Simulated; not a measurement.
# Cu2Br2, a composed functional: a self-consistent calculation at fixed positions

Program: an electronic-structure code (development build), plane waves with its own PAW datasets. The cell is a known structure type with other elements put in, at an estimated volume. It was generated, and needn't be a real material.

## Input

Lengths are in Å, energies in eV and positions fractional. Keys for the starting density, mixing and convergence are left out.

```yaml
crystal:
  lattice:
    - [3.377808, 0.0, 0.0]
    - [-1.688904, 2.925273, 0.0]
    - [-1.688904, 0.975091, 9.022336]
  atoms:
    - { symbol: Cu, position: [0.2092, 0.7908, 0.6276], spin: 1.0 }
    - { symbol: Cu, position: [0.7908, 0.2092, 0.3724], spin: 1.0 }
    - { symbol: Br, position: [0.3917, 0.6083, 0.1751] }
    - { symbol: Br, position: [0.6083, 0.3917, 0.8249] }
kpoints:
  mp_grid: { grid: [4, 4, 1], shift: [0, 0, 0] }
magnetization:
  spin_polarized: true
scf:
  occupations: { method: fermi_dirac }
hamiltonian:
  pseudopotentials: { kind: paw }
  xc: { exchange: pbesol, correlation: pbesol, exx: { coeff: 0.247 } }
basis:
  ecutwfc: 420
```

## Result

The hybrid ran on the mesh above. Its free energy and density were then corrected to a 6×6×2 mesh, by adding the change that a PBEsol run showed between the two meshes.

- Free energy: -18698.0822 eV per cell, -4674.5206 eV per atom (its zero depends on the PAW datasets)
- Valence electrons: 52
- Spin: collinear
- Total spin moment of the cell: about 0.9 μB

Electrons near each atom are the smooth valence density's integral over a sphere (radii in Å: Cu 1.40, Br 1.40). The spheres may overlap, only waves up to 11 Å⁻¹ are summed, and the values aren't ionic charges. The spin moments are the program's own, from other spheres that don't overlap.

| Atom | Electrons | Spin moment, μB |
|---|---|---|
| Cu 1 | 18.08 | 0.10 |
| Cu 2 | 18.08 | 0.10 |
| Br 3 | 6.07 | 0.23 |
| Br 4 | 6.07 | 0.23 |

Long-wave Fourier components of the smooth valence density, as the integral over the cell of the density times exp(-iG·r), in electrons:

| h k l | d, Å | Re | Im |
|---|---|---|---|
| 0 0 1 | 9.022 | -19.7 | 0.00 |
| 0 0 2 | 4.511 | -6.74 | 0.00 |
| 0 0 3 | 3.007 | 16.0 | 0.00 |
| 0 1 0 | 2.908 | 3.16 | 0.00 |
| 1 0 0 | 2.908 | 3.18 | 0.00 |
| 1 -1 -1 | 2.908 | 3.18 | 0.00 |
| 0 1 1 | 2.859 | -23.8 | 0.00 |
| 1 0 -1 | 2.859 | -23.8 | 0.00 |
| 1 -1 0 | 2.859 | -23.8 | 0.00 |
| 0 1 -1 | 2.685 | 10.3 | 0.00 |
| 1 0 1 | 2.685 | 10.4 | 0.00 |
| 1 -1 -2 | 2.685 | 10.3 | 0.00 |
| 0 1 2 | 2.574 | 29.8 | 0.00 |
| 1 0 -2 | 2.574 | 29.8 | 0.00 |

This state isn't known to be the ground state. The atoms' spin moments are those before the correction to the finer mesh.
